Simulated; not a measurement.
# AgLi2Pb, PBE: a self-consistent calculation at fixed positions

Program: an electronic-structure code (development build), plane waves with its own PAW datasets. The cell is strained, with displaced atoms. It was generated, and needn't be a real material.

## Input

Lengths are in Å, energies in eV and positions fractional. Keys for the starting density, mixing and convergence are left out.

```yaml
crystal:
  lattice:
    - [0.008686, 3.367604, 3.326233]
    - [3.435899, -0.053599, 3.388519]
    - [3.399408, 3.393399, -0.017109]
  atoms:
    - { symbol: Ag, position: [0.757274, 0.70431, 0.790204] }
    - { symbol: Li, position: [0.210145, 0.310109, 0.242101] }
    - { symbol: Pb, position: [0.014943, 0.929147, 0.030047] }
    - { symbol: Li, position: [0.531521, 0.487768, 0.548372] }
kpoints:
  mp_grid: { grid: [5, 5, 5], shift: [0.5, 0.0, 0.5] }
magnetization:
  spin_polarized: false
scf:
  occupations: { method: cold, width: 0.1205 }
  lower_state_search: "off"
hamiltonian:
  pseudopotentials: { kind: paw }
  xc: pbe
basis:
  ecutwfc: 420
```

## Result

- Free energy: -19907.0197 eV per cell, -4976.7549 eV per atom (its zero depends on the PAW datasets)
- Energy extrapolated to zero smearing: -19907.0198 eV per cell
- Valence electrons: 39
- k-points at the start of the run: 63
- Spin: not polarised

Electrons near each atom are the smooth valence density's integral over a sphere (radii in Å: Ag 1.40, Li 1.40, Pb 1.40). The spheres may overlap, only waves up to 11 Å⁻¹ are summed, and the values aren't ionic charges.

| Atom | Electrons |
|---|---|
| Ag 1 | 18.07 |
| Li 2 | 2.73 |
| Pb 3 | 12.13 |
| Li 4 | 2.60 |

Long-wave Fourier components of the smooth valence density, as the integral over the cell of the density times exp(-iG·r), in electrons:

| h k l | d, Å | Re | Im |
|---|---|---|---|
| 0 1 0 | 3.979 | 1.47 | 16.3 |
| 0 0 1 | 3.923 | 11.1 | 11.1 |
| 1 1 1 | 3.896 | 7.40 | -10.2 |
| 1 0 0 | 3.883 | 8.50 | 12.2 |
| 0 1 1 | 3.413 | -5.49 | 1.86 |
| 1 0 1 | 3.406 | -5.14 | 0.12 |
| 1 1 0 | 3.365 | -5.38 | -0.38 |
| 0 1 -1 | 2.422 | 16.5 | 8.68 |
| 1 -1 0 | 2.421 | 17.6 | -5.83 |
| 1 2 1 | 2.412 | 17.6 | 4.79 |
| 1 1 2 | 2.402 | 18.5 | -3.97 |
| 1 0 -1 | 2.381 | 18.8 | 3.14 |
| 2 1 1 | 2.366 | 18.6 | -0.86 |
| 1 -1 1 | 2.073 | 7.83 | 3.94 |

This state isn't known to be the ground state.
